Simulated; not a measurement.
# Cs2F6VLi, BLYP: a self-consistent calculation at fixed positions

Program: an electronic-structure code (development build), plane waves with its own PAW datasets. The cell is a known structure type with other elements put in, at an estimated volume. It was generated, and needn't be a real material.

## Input

Lengths are in Å, energies in eV and positions fractional. Keys for the starting density, mixing and convergence are left out.

```yaml
crystal:
  lattice:
    - [0.0, 4.26175635, 4.26175635]
    - [4.26175635, 0.0, 4.26175635]
    - [4.26175635, 4.26175635, 0.0]
  atoms:
    - { symbol: Cs, position: [0.25, 0.25, 0.25] }
    - { symbol: Cs, position: [0.75, 0.75, 0.75] }
    - { symbol: F, position: [0.762, 0.238, 0.238] }
    - { symbol: F, position: [0.238, 0.762, 0.238] }
    - { symbol: F, position: [0.238, 0.762, 0.762] }
    - { symbol: F, position: [0.762, 0.238, 0.762] }
    - { symbol: F, position: [0.238, 0.238, 0.762] }
    - { symbol: F, position: [0.762, 0.762, 0.238] }
    - { symbol: V, position: [0.0, 0.0, 0.0], spin: 2.0 }
    - { symbol: Li, position: [0.5, 0.5, 0.5] }
kpoints:
  mp_grid: { grid: [4, 4, 4], shift: [0.0, 0.0, 0.0] }
magnetization:
  spin_polarized: true
scf:
  occupations: { method: fermi_dirac }
hamiltonian:
  pseudopotentials: { kind: paw }
  xc: blyp
basis:
  ecutwfc: 420
```

## Result

- Free energy: -19380.1609 eV per cell, -1938.0161 eV per atom (its zero depends on the PAW datasets)
- Energy extrapolated to zero smearing: -19380.0666 eV per cell
- Valence electrons: 76
- k-points at the start of the run: 8
- Spin: collinear
- Total spin moment of the cell: about 2.0 μB

Electrons near each atom are the smooth valence density's integral over a sphere (radii in Å: Cs 1.40, F 0.96, V 1.40, Li 1.40). The spheres may overlap, only waves up to 11 Å⁻¹ are summed, and the values aren't ionic charges. The spin moments are the program's own, from other spheres that don't overlap.

| Atom | Electrons | Spin moment, μB |
|---|---|---|
| Cs 1 | 6.74 | 0.00 |
| Cs 2 | 6.74 | 0.00 |
| F 3 | 6.70 | 0.01 |
| F 4 | 6.70 | 0.01 |
| F 5 | 6.70 | 0.01 |
| F 6 | 6.70 | 0.01 |
| F 7 | 6.70 | 0.01 |
| F 8 | 6.70 | 0.01 |
| V 9 | 12.33 | 1.58 |
| Li 10 | 2.60 | 0.00 |

Long-wave Fourier components of the smooth valence density, as its integral over the cell times exp(-iG·r), in electrons:

| h k l | d, Å | Re | Im |
|---|---|---|---|
| 0 0 1 | 4.921 | 11.1 | 0.00 |
| 0 1 0 | 4.921 | 11.1 | 0.00 |
| 1 0 0 | 4.921 | 11.1 | 0.00 |
| 1 1 1 | 4.921 | 11.1 | 0.00 |
| 0 1 1 | 4.262 | 14.6 | 0.00 |
| 1 0 1 | 4.262 | 14.6 | 0.00 |
| 1 1 0 | 4.262 | 14.6 | 0.00 |
| 0 1 -1 | 3.014 | 5.28 | 0.00 |
| 1 0 -1 | 3.014 | 5.28 | 0.00 |
| 1 1 2 | 3.014 | 5.28 | 0.00 |
| 1 2 1 | 3.014 | 5.28 | 0.00 |
| 1 -1 0 | 3.014 | 5.28 | 0.00 |
| 2 1 1 | 3.014 | 5.28 | 0.00 |
| 0 1 2 | 2.570 | 4.91 | 0.00 |

This state isn't known to be the ground state.
